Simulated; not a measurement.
# Cs2TeBr6, PBE: a self-consistent calculation at fixed positions

Program: an electronic-structure code (development build), plane waves with its own PAW datasets. The cell matches entry 1541441 of the Crystallography Open Database, at 0.974 times its volume per atom.

## Input

Lengths are in Å, energies in eV and positions fractional. Keys for the starting density, mixing and convergence are left out.

```yaml
crystal:
  lattice:
    - [0.0, 5.397024, 5.397024]
    - [5.397024, 0.0, 5.397024]
    - [5.397024, 5.397024, 0.0]
  atoms:
    - { symbol: Cs, position: [0.25, 0.25, 0.25] }
    - { symbol: Cs, position: [0.75, 0.75, 0.75] }
    - { symbol: Te, position: [0.0, 0.0, 0.0] }
    - { symbol: Br, position: [0.76, 0.24, 0.24] }
    - { symbol: Br, position: [0.24, 0.76, 0.24] }
    - { symbol: Br, position: [0.24, 0.76, 0.76] }
    - { symbol: Br, position: [0.76, 0.24, 0.76] }
    - { symbol: Br, position: [0.24, 0.24, 0.76] }
    - { symbol: Br, position: [0.76, 0.76, 0.24] }
kpoints:
  mp_grid: { grid: [3, 3, 3], shift: [0.0, 0.0, 0.0] }
magnetization:
  spin_polarized: false
scf:
  occupations: { method: fermi_dirac }
  lower_state_search: "off"
hamiltonian:
  pseudopotentials: { kind: paw }
  xc: pbe
basis:
  ecutwfc: 420
```

## Result

- Free energy: -35029.8167 eV per cell, -3892.2019 eV per atom (its zero depends on the PAW datasets)
- Energy extrapolated to zero smearing: -35029.8167 eV per cell
- Valence electrons: 76
- k-points at the start of the run: 4
- Spin: not polarised

Electrons near each atom are the smooth valence density's integral over a sphere (radii in Å: Cs 1.40, Te 1.40, Br 1.40). The spheres may overlap, only waves up to 11 Å⁻¹ are summed, and the values aren't ionic charges.

| Atom | Electrons |
|---|---|
| Cs 1 | 6.69 |
| Cs 2 | 6.69 |
| Te 3 | 14.05 |
| Br 4 | 6.11 |
| Br 5 | 6.11 |
| Br 6 | 6.11 |
| Br 7 | 6.11 |
| Br 8 | 6.11 |
| Br 9 | 6.11 |

Long-wave Fourier components of the smooth valence density, as its integral over the cell times exp(-iG·r), in electrons:

| h k l | d, Å | Re | Im |
|---|---|---|---|
| 0 0 1 | 6.232 | 15.8 | 0.00 |
| 0 1 0 | 6.232 | 15.8 | 0.00 |
| 1 0 0 | 6.232 | 15.8 | 0.00 |
| 1 1 1 | 6.232 | 15.8 | 0.00 |
| 0 1 1 | 5.397 | 11.5 | 0.00 |
| 1 0 1 | 5.397 | 11.5 | 0.00 |
| 1 1 0 | 5.397 | 11.5 | 0.00 |
| 0 1 -1 | 3.816 | 11.7 | 0.00 |
| 1 0 -1 | 3.816 | 11.7 | 0.00 |
| 1 1 2 | 3.816 | 11.7 | 0.00 |
| 1 2 1 | 3.816 | 11.7 | 0.00 |
| 1 -1 0 | 3.816 | 11.7 | 0.00 |
| 2 1 1 | 3.816 | 11.7 | 0.00 |
| 0 1 2 | 3.255 | 9.42 | 0.00 |

This state isn't known to be the ground state.
